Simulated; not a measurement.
# O6PtNa2H6, PBE: a self-consistent calculation at fixed positions

Program: an electronic-structure code (development build), plane waves with its own PAW datasets. The cell is strained, with displaced atoms. It was generated, and needn't be a real material.

## Input

Lengths are in Å, energies in eV and positions fractional. Keys for the starting density, mixing and convergence are left out.

```yaml
crystal:
  lattice:
    - [2.924131, 4.966463, 0.003397]
    - [-2.930505, 4.970143, 0.053322]
    - [-0.040712, 0.026704, 4.707509]
  atoms:
    - { symbol: O, position: [0.295244, 0.717504, 0.248259] }
    - { symbol: O, position: [0.978211, 0.296632, 0.248894] }
    - { symbol: O, position: [0.725604, 0.98339, 0.279232] }
    - { symbol: O, position: [0.692144, 0.272861, 0.757203] }
    - { symbol: O, position: [0.043059, 0.685465, 0.731951] }
    - { symbol: O, position: [0.265406, 0.025713, 0.76017] }
    - { symbol: Pt, position: [0.000277, 0.99053, 0.986944] }
    - { symbol: Na, position: [0.346165, 0.340973, 0.99028] }
    - { symbol: Na, position: [0.661865, 0.658585, 0.031571] }
    - { symbol: H, position: [0.344696, 0.814399, 0.39312] }
    - { symbol: H, position: [0.859268, 0.336668, 0.40466] }
    - { symbol: H, position: [0.814905, 0.851899, 0.410407] }
    - { symbol: H, position: [0.64379, 0.19914, 0.605717] }
    - { symbol: H, position: [0.142573, 0.679684, 0.609036] }
    - { symbol: H, position: [0.183332, 0.1619, 0.592116] }
kpoints:
  mp_grid: { grid: [4, 4, 4], shift: [0.0, 0.0, 0.0] }
magnetization:
  spin_polarized: false
scf:
  occupations: { method: tetrahedron }
  lower_state_search: "off"
hamiltonian:
  pseudopotentials: { kind: paw }
  xc: pbe
basis:
  ecutwfc: 420
```

## Result

- Free energy: -18995.2284 eV per cell, -1266.3486 eV per atom (its zero depends on the PAW datasets)
- Valence electrons: 78
- k-points at the start of the run: 36
- Spin: not polarised

Electrons near each atom are the smooth valence density's integral over a sphere (radii in Å: O 0.95, Pt 1.40, Na 1.40, H 0.66). The spheres may overlap, only waves up to 11 Å⁻¹ are summed, and the values aren't ionic charges.

| Atom | Electrons |
|---|---|
| O 1 | 5.81 |
| O 2 | 5.82 |
| O 3 | 5.88 |
| O 4 | 5.88 |
| O 5 | 6.00 |
| O 6 | 5.81 |
| Pt 7 | 17.28 |
| Na 8 | 8.52 |
| Na 9 | 8.45 |
| H 10 | 0.95 |
| H 11 | 1.09 |
| H 12 | 1.24 |
| H 13 | 1.12 |
| H 14 | 1.61 |
| H 15 | 0.89 |

Long-wave Fourier components of the smooth valence density, as its integral over the cell times exp(-iG·r), in electrons:

| h k l | d, Å | Re | Im |
|---|---|---|---|
| 0 1 0 | 5.046 | 12.0 | 0.25 |
| 1 0 0 | 5.041 | 12.6 | -0.72 |
| 1 1 0 | 4.968 | 15.2 | 1.82 |
| 0 0 1 | 4.707 | 25.0 | 0.18 |
| 0 1 1 | 3.478 | 7.24 | 1.00 |
| 1 0 -1 | 3.456 | -1.16 | -2.08 |
| 1 1 1 | 3.436 | 2.07 | 0.70 |
| 1 0 1 | 3.425 | 7.58 | 0.40 |
| 0 1 -1 | 3.407 | -0.46 | -1.46 |
| 1 1 -1 | 3.398 | 10.3 | -2.17 |
| 1 -1 0 | 2.927 | 10.2 | -0.54 |
| 1 2 0 | 2.884 | 10.8 | 0.78 |
| 2 1 0 | 2.881 | 10.5 | -0.76 |
| 0 2 0 | 2.523 | -3.43 | -0.37 |

This state isn't known to be the ground state.
